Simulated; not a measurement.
# I2Na4O, HSE06: a self-consistent calculation at fixed positions

Program: an electronic-structure code (development build), plane waves with its own PAW datasets. The cell matches entry 7223668 of the Crystallography Open Database, at 1.010 times its volume per atom.

## Input

Lengths are in Å, energies in eV and positions fractional. Keys for the starting density, mixing and convergence are left out.

```yaml
crystal:
  lattice:
    - [0.0, 4.692727, 0.0]
    - [4.692727, 0.0, 0.0]
    - [2.346363, 2.346363, -8.036934]
  atoms:
    - { symbol: I, position: [0.357, 0.357, 0.286] }
    - { symbol: I, position: [0.643, 0.643, 0.714] }
    - { symbol: Na, position: [0.155, 0.155, 0.69] }
    - { symbol: Na, position: [0.845, 0.845, 0.31] }
    - { symbol: Na, position: [0.5, 0.0, 0.0] }
    - { symbol: Na, position: [0.0, 0.5, 0.0] }
    - { symbol: O, position: [0.0, 0.0, 0.0] }
kpoints:
  mp_grid: { grid: [3, 3, 1], shift: [0, 0, 0] }
magnetization:
  spin_polarized: false
scf:
  occupations: { method: fermi_dirac }
hamiltonian:
  pseudopotentials: { kind: paw }
  xc: hse06
basis:
  ecutwfc: 420
```

## Result

The hybrid ran on the mesh above. Its free energy and density were then corrected to a 4×4×3 mesh, by adding the change that a PBE run showed between the two meshes.

- Free energy: -21555.1353 eV per cell, -3079.3050 eV per atom (its zero depends on the PAW datasets)
- Valence electrons: 76
- k-points at the start of the run: 4
- Spin: not polarised

Electrons near each atom are the smooth valence density's integral over a sphere (radii in Å: I 1.40, Na 1.40, O 0.95). The spheres may overlap, only waves up to 11 Å⁻¹ are summed, and the values aren't ionic charges.

| Atom | Electrons |
|---|---|
| I 1 | 15.16 |
| I 2 | 15.16 |
| Na 3 | 8.21 |
| Na 4 | 8.21 |
| Na 5 | 8.35 |
| Na 6 | 8.35 |
| O 7 | 5.58 |

Long-wave Fourier components of the smooth valence density, as its integral over the cell times exp(-iG·r), in electrons:

| h k l | d, Å | Re | Im |
|---|---|---|---|
| 0 0 1 | 8.037 | 9.75 | 0.00 |
| 0 1 0 | 4.505 | -2.30 | 0.00 |
| 0 1 1 | 4.505 | -2.30 | 0.00 |
| 1 0 1 | 4.505 | -2.30 | 0.00 |
| 1 0 0 | 4.505 | -2.30 | 0.00 |
| 0 0 2 | 4.019 | -13.0 | 0.00 |
| 0 1 2 | 3.530 | 12.3 | 0.00 |
| 1 0 2 | 3.530 | 12.3 | 0.00 |
| 0 1 -1 | 3.530 | 12.3 | 0.00 |
| 1 0 -1 | 3.530 | 12.3 | 0.00 |
| 1 -1 0 | 3.318 | 27.0 | 0.00 |
| 1 1 1 | 3.318 | 27.0 | 0.00 |
| 1 -1 1 | 3.067 | -18.3 | 0.00 |
| 1 -1 -1 | 3.067 | -18.3 | 0.00 |

This state isn't known to be the ground state.
